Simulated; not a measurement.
# Mg4Ni4B4, a composed functional: a self-consistent calculation at fixed positions

Program: an electronic-structure code (development build), plane waves with its own PAW datasets. The cell is a known structure type with other elements put in, at an estimated volume. It was generated, and needn't be a real material.

## Input

Lengths are in Å, energies in eV and positions fractional. Keys for the starting density, mixing and convergence are left out.

```yaml
crystal:
  lattice:
    - [5.86662, 0.0, 0.0]
    - [0.0, 3.689515, 0.0]
    - [0.0, 0.0, 6.29109]
  atoms:
    - { symbol: Mg, position: [0.00194, 0.25, 0.68763] }
    - { symbol: Mg, position: [0.49806, 0.75, 0.18763] }
    - { symbol: Mg, position: [0.50194, 0.25, 0.81237] }
    - { symbol: Mg, position: [0.99806, 0.75, 0.31237] }
    - { symbol: Ni, position: [0.34605, 0.25, 0.44589] }
    - { symbol: Ni, position: [0.15395, 0.75, 0.94589] }
    - { symbol: Ni, position: [0.84605, 0.25, 0.05411] }
    - { symbol: Ni, position: [0.65395, 0.75, 0.55411] }
    - { symbol: B, position: [0.21043, 0.25, 0.11862] }
    - { symbol: B, position: [0.28957, 0.75, 0.61862] }
    - { symbol: B, position: [0.71043, 0.25, 0.38138] }
    - { symbol: B, position: [0.78957, 0.75, 0.88138] }
kpoints:
  mp_grid: { grid: [3, 5, 3], shift: [0.5, 0.0, 0.0] }
magnetization:
  spin_polarized: false
scf:
  occupations: { method: gaussian, width: 0.253 }
  lower_state_search: "off"
hamiltonian:
  pseudopotentials: { kind: paw }
  xc:
    exchange: { pbe: { weight: 1.0, kappa: 0.594, mu: 0.11 } }
    correlation: pbesol
basis:
  ecutwfc: 420
```

## Result

- Free energy: -31438.8313 eV per cell, -2619.9026 eV per atom (its zero depends on the PAW datasets)
- Energy extrapolated to zero smearing: -31438.7545 eV per cell
- Valence electrons: 124
- k-points at the start of the run: 12
- Spin: not polarised

Electrons near each atom are the smooth valence density's integral over a sphere (radii in Å: Mg 1.40, Ni 1.38, B 1.15). The spheres may overlap, only waves up to 11 Å⁻¹ are summed, and the values aren't ionic charges.

| Atom | Electrons |
|---|---|
| Mg 1 | 9.36 |
| Mg 2 | 9.36 |
| Mg 3 | 9.36 |
| Mg 4 | 9.36 |
| Ni 5 | 18.07 |
| Ni 6 | 18.07 |
| Ni 7 | 18.07 |
| Ni 8 | 18.07 |
| B 9 | 2.68 |
| B 10 | 2.68 |
| B 11 | 2.68 |
| B 12 | 2.68 |

Long-wave Fourier components of the smooth valence density, as its integral over the cell times exp(-iG·r), in electrons:

| h k l | d, Å | Re | Im |
|---|---|---|---|
| 1 0 1 | 4.290 | 22.2 | 0.00 |
| 1 0 -1 | 4.290 | 22.2 | 0.00 |
| 0 1 1 | 3.183 | 4.34 | 0.00 |
| 0 1 -1 | 3.183 | -4.34 | 0.00 |
| 0 0 2 | 3.146 | 23.1 | 0.00 |
| 2 0 0 | 2.933 | 4.32 | 0.00 |
| 1 1 1 | 2.797 | 37.5 | 0.00 |
| 1 1 -1 | 2.797 | 37.5 | 0.00 |
| 1 -1 1 | 2.797 | -37.5 | 0.00 |
| 1 -1 -1 | 2.797 | -37.5 | 0.00 |
| 1 0 2 | 2.772 | 22.2 | 0.00 |
| 1 0 -2 | 2.772 | -22.2 | 0.00 |
| 2 0 1 | 2.659 | 15.1 | 0.00 |
| 2 0 -1 | 2.659 | -15.1 | 0.00 |

This state isn't known to be the ground state.
